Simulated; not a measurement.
# Au4Be4, r2SCAN: a self-consistent calculation at fixed positions

Program: an electronic-structure code (development build), plane waves with its own PAW datasets. The cell is strained, with displaced atoms. It was generated, and needn't be a real material.

## Input

Lengths are in Å, energies in eV and positions fractional. Keys for the starting density, mixing and convergence are left out.

```yaml
crystal:
  lattice:
    - [4.539347, 0.027252, 0.030243]
    - [0.027252, 4.543367, 0.067597]
    - [0.030243, 0.067597, 4.574373]
  atoms:
    - { symbol: Au, position: [0.162428, 0.095706, 0.121094] }
    - { symbol: Au, position: [0.390315, 0.821342, 0.673756] }
    - { symbol: Au, position: [0.618481, 0.365389, 0.832275] }
    - { symbol: Au, position: [0.874342, 0.679453, 0.350508] }
    - { symbol: Be, position: [0.859103, 0.857301, 0.858417] }
    - { symbol: Be, position: [0.64641, 0.167372, 0.423288] }
    - { symbol: Be, position: [0.292408, 0.613443, 0.269305] }
    - { symbol: Be, position: [0.129729, 0.347422, 0.597211] }
kpoints:
  mp_grid: { grid: [4, 4, 4], shift: [0.0, 0.5, 0.0] }
magnetization:
  spin_polarized: false
scf:
  occupations: { method: fermi_dirac }
  lower_state_search: "off"
hamiltonian:
  pseudopotentials: { kind: paw }
  xc: r2scan
basis:
  ecutwfc: 500
```

## Result

- Free energy: -53024.7513 eV per cell, -6628.0939 eV per atom (its zero depends on the PAW datasets)
- Energy extrapolated to zero smearing: -53024.7283 eV per cell
- Valence electrons: 84
- k-points at the start of the run: 32
- Spin: not polarised

Electrons near each atom are the smooth valence density's integral over a sphere (radii in Å: Au 1.40, Be 1.31). The spheres may overlap, only waves up to 11 Å⁻¹ are summed, and the values aren't ionic charges.

| Atom | Electrons |
|---|---|
| Au 1 | 18.31 |
| Au 2 | 18.49 |
| Au 3 | 18.35 |
| Au 4 | 18.47 |
| Be 5 | 2.47 |
| Be 6 | 2.44 |
| Be 7 | 3.10 |
| Be 8 | 2.36 |

Long-wave Fourier components of the smooth valence density, as its integral over the cell times exp(-iG·r), in electrons:

| h k l | d, Å | Re | Im |
|---|---|---|---|
| 0 0 1 | 4.573 | 1.13 | 3.82 |
| 0 1 0 | 4.542 | 2.26 | 7.14 |
| 1 0 0 | 4.539 | -3.70 | -1.71 |
| 0 1 1 | 3.271 | 7.00 | -25.1 |
| 1 0 1 | 3.243 | -1.37 | -31.9 |
| 1 1 0 | 3.229 | 3.00 | -17.5 |
| 1 0 -1 | 3.200 | 0.88 | 22.3 |
| 1 -1 0 | 3.192 | 3.79 | -22.6 |
| 0 1 -1 | 3.176 | 1.91 | -15.4 |
| 1 1 1 | 2.676 | 13.3 | 14.4 |
| 1 -1 -1 | 2.632 | 15.0 | 12.3 |
| 1 -1 1 | 2.603 | 4.00 | -21.5 |
| 1 1 -1 | 2.601 | 5.52 | -22.8 |
| 0 0 2 | 2.286 | -11.5 | 0.14 |

This state isn't known to be the ground state.
